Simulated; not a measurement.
# CrS2Li, PBE with spin-orbit coupling: a self-consistent calculation at fixed positions

Program: an electronic-structure code (development build), plane waves with its own PAW datasets. The cell is a known structure type with other elements put in, at an estimated volume. It was generated, and needn't be a real material.

## Input

Lengths are in Å, energies in eV and positions fractional. Keys for the starting density, mixing and convergence are left out.

```yaml
crystal:
  lattice:
    - [1.7321833, 3.00022822, 0.0]
    - [-1.7321833, 3.00022822, 0.0]
    - [0.0, 0.0, 6.19750118]
  atoms:
    - { symbol: Cr, position: [0.0, 0.0, 0.0], spin: 3, spin_axis: [0.5, 0.86603, 0.0] }
    - { symbol: S, position: [0.33333, 0.33334, 0.238] }
    - { symbol: S, position: [0.66667, 0.66666, 0.762] }
    - { symbol: Li, position: [0.0, 0.0, 0.5] }
kpoints:
  mp_grid: { grid: [6, 6, 3], shift: [0.0, 0.0, 0.5] }
magnetization:
  noncollinear: true
  spin_orbit: true
scf:
  occupations: { method: fermi_dirac }
hamiltonian:
  pseudopotentials: { kind: paw_fr }
  xc: pbe
basis:
  ecutwfc: 420
```

## Result

- Free energy: -5390.5627 eV per cell, -1347.6407 eV per atom (its zero depends on the PAW datasets)
- Energy extrapolated to zero smearing: -5390.5613 eV per cell
- Valence electrons: 29
- k-points at the start of the run: 56
- Spin: spinor wavefunctions
- Total spin moment of the cell: about (1.5, 2.6, 0.0) μB

Electrons near each atom are the smooth valence density's integral over a sphere (radii in Å: Cr 1.40, S 1.32, Li 1.40). The spheres may overlap, only waves up to 11 Å⁻¹ are summed, and the values aren't ionic charges. The spin moments are the program's own, under a smooth weight round each atom that overlaps its neighbours', so an atom can show some of a neighbour's spin and they needn't add up to the total.

| Atom | Electrons | Spin moment (x, y, z), μB |
|---|---|---|
| Cr 1 | 13.20 | 1.34, 2.32, 0.00 |
| S 2 | 5.39 | 0.00, 0.00, 0.00 |
| S 3 | 5.39 | 0.00, 0.00, 0.00 |
| Li 4 | 2.79 | 0.00, 0.00, 0.00 |

Long-wave Fourier components of the smooth valence density, as its integral over the cell times exp(-iG·r), in electrons:

| h k l | d, Å | Re | Im |
|---|---|---|---|
| 0 0 1 | 6.197 | 10.7 | 0.00 |
| 0 0 2 | 3.099 | 5.83 | 0.00 |
| 0 1 0 | 3.000 | 8.53 | 0.00 |
| 1 0 0 | 3.000 | 8.53 | 0.00 |
| 1 1 0 | 3.000 | 8.53 | 0.00 |
| 0 1 1 | 2.700 | 3.04 | 0.00 |
| 0 1 -1 | 2.700 | 10.5 | 0.00 |
| 1 0 1 | 2.700 | 3.04 | 0.00 |
| 1 0 -1 | 2.700 | 10.5 | 0.00 |
| 1 1 1 | 2.700 | 10.5 | 0.00 |
| 1 1 -1 | 2.700 | 3.04 | 0.00 |
| 0 1 2 | 2.155 | 9.47 | 0.00 |
| 0 1 -2 | 2.155 | 10.0 | 0.00 |
| 1 0 2 | 2.155 | 9.47 | 0.00 |

This state isn't known to be the ground state.
